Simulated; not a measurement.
# Br6Rh2, a composed functional: a self-consistent calculation at fixed positions

Program: an electronic-structure code (development build), plane waves with its own PAW datasets. The cell is a known structure type with other elements put in, at an estimated volume. It was generated, and needn't be a real material.

## Input

Lengths are in Å, energies in eV and positions fractional. Keys for the starting density, mixing and convergence are left out.

```yaml
crystal:
  lattice:
    - [3.234529, 5.602364, 0.0]
    - [-3.234529, 5.602364, 0.0]
    - [0.0, 0.0, 5.837776]
  atoms:
    - { symbol: Br, position: [0.31, 0.69, 0.25] }
    - { symbol: Br, position: [0.31, 0.0, 0.75] }
    - { symbol: Br, position: [0.0, 0.31, 0.25] }
    - { symbol: Br, position: [0.69, 0.31, 0.75] }
    - { symbol: Br, position: [0.69, 0.0, 0.25] }
    - { symbol: Br, position: [0.0, 0.69, 0.75] }
    - { symbol: Rh, position: [0.0, 0.0, 0.0] }
    - { symbol: Rh, position: [0.0, 0.0, 0.5] }
kpoints:
  mp_grid: { grid: [3, 3, 3], shift: [0.0, 0.0, 0.0] }
magnetization:
  spin_polarized: false
scf:
  occupations: { method: fermi_dirac }
  lower_state_search: "off"
hamiltonian:
  pseudopotentials: { kind: paw }
  xc:
    exchange: { pbe: { weight: 1.0, kappa: 1.044, mu: 0.1277 } }
    correlation: pbe
basis:
  ecutwfc: 420
```

## Result

- Free energy: -29072.6831 eV per cell, -3634.0854 eV per atom (its zero depends on the PAW datasets)
- Energy extrapolated to zero smearing: -29072.6603 eV per cell
- Valence electrons: 76
- k-points at the start of the run: 6
- Spin: not polarised

Electrons near each atom are the smooth valence density's integral over a sphere (radii in Å: Br 1.40, Rh 1.40). The spheres may overlap, only waves up to 11 Å⁻¹ are summed, and the values aren't ionic charges.

| Atom | Electrons |
|---|---|
| Br 1 | 6.09 |
| Br 2 | 6.09 |
| Br 3 | 6.09 |
| Br 4 | 6.09 |
| Br 5 | 6.09 |
| Br 6 | 6.09 |
| Rh 7 | 16.38 |
| Rh 8 | 16.38 |

Long-wave Fourier components of the smooth valence density, as the integral over the cell of the density times exp(-iG·r), in electrons:

| h k l | d, Å | Re | Im |
|---|---|---|---|
| 1 1 0 | 5.602 | 32.1 | 0.00 |
| 0 1 0 | 5.602 | 32.1 | 0.00 |
| 1 0 0 | 5.602 | 32.1 | 0.00 |
| 1 2 0 | 3.235 | 13.3 | 0.00 |
| 2 1 0 | 3.235 | 13.3 | 0.00 |
| 1 -1 0 | 3.235 | 13.3 | 0.00 |
| 0 0 2 | 2.919 | 4.55 | 0.00 |
| 1 2 1 | 2.829 | 12.6 | 0.00 |
| 1 2 -1 | 2.829 | -12.6 | 0.00 |
| 2 1 1 | 2.829 | -12.6 | 0.00 |
| 2 1 -1 | 2.829 | 12.6 | 0.00 |
| 1 -1 1 | 2.829 | 12.6 | 0.00 |
| 1 -1 -1 | 2.829 | -12.6 | 0.00 |
| 2 2 0 | 2.801 | 17.4 | 0.00 |

This state isn't known to be the ground state.
